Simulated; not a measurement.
# InP3, PBE: a self-consistent calculation at fixed positions

Program: an electronic-structure code (development build), plane waves with its own PAW datasets. The system is an isolated atom, molecule or cluster in a periodic box.

## Input

Lengths are in Å, energies in eV and positions fractional. Keys for the starting density, mixing and convergence are left out.

```yaml
crystal:
  lattice:
    - [12.449994, 0.0, 0.0]
    - [0.0, 12.449994, 0.0]
    - [0.0, 0.0, 12.449994]
  atoms:
    - { symbol: In, position: [0.5, 0.5, 0.5] }
    - { symbol: P, position: [0.400416718, 0.601129234, 0.378576495] }
    - { symbol: P, position: [0.400416718, 0.398870766, 0.621423505] }
    - { symbol: P, position: [0.599583282, 0.398870766, 0.378576495] }
kpoints:
  mp_grid: { grid: [1, 1, 1], shift: [0.0, 0.0, 0.0] }
magnetization:
  spin_polarized: false
scf:
  occupations: { method: fermi_dirac }
  lower_state_search: "off"
hamiltonian:
  pseudopotentials: { kind: paw }
  xc: pbe
basis:
  ecutwfc: 420
```

## Result

- Free energy: -7855.7524 eV per cell, -1963.9381 eV per atom (its zero depends on the PAW datasets)
- Energy extrapolated to zero smearing: -7855.5537 eV per cell
- Valence electrons: 28
- k-points at the start of the run: 1
- Spin: not polarised

Electrons near each atom are the smooth valence density's integral over a sphere (radii in Å: In 1.40, P 1.39). The spheres may overlap, only waves up to 11 Å⁻¹ are summed, and the values aren't ionic charges.

| Atom | Electrons |
|---|---|
| In 1 | 11.84 |
| P 2 | 4.02 |
| P 3 | 4.03 |
| P 4 | 4.02 |

Long-wave Fourier components of the smooth valence density, as its integral over the cell times exp(-iG·r), in electrons:

| h k l | d, Å | Re | Im |
|---|---|---|---|
| 0 0 1 | 12.450 | -22.6 | -3.30 |
| 0 1 0 | 12.450 | -23.8 | -2.85 |
| 1 0 0 | 12.450 | -23.9 | -2.81 |
| 0 1 1 | 8.803 | 21.5 | 4.44 |
| 0 1 -1 | 8.803 | 17.8 | -0.57 |
| 1 0 1 | 8.803 | 21.5 | 4.43 |
| 1 0 -1 | 8.803 | 17.9 | -0.61 |
| 1 1 0 | 8.803 | 22.1 | 4.28 |
| 1 -1 0 | 8.803 | 19.1 | -0.04 |
| 1 1 1 | 7.188 | -21.1 | -7.76 |
| 1 1 -1 | 7.188 | -15.7 | 1.97 |
| 1 -1 1 | 7.188 | -16.3 | 1.09 |
| 1 -1 -1 | 7.188 | -16.4 | -1.03 |
| 0 0 2 | 6.225 | 11.6 | 3.87 |

This state isn't known to be the ground state.
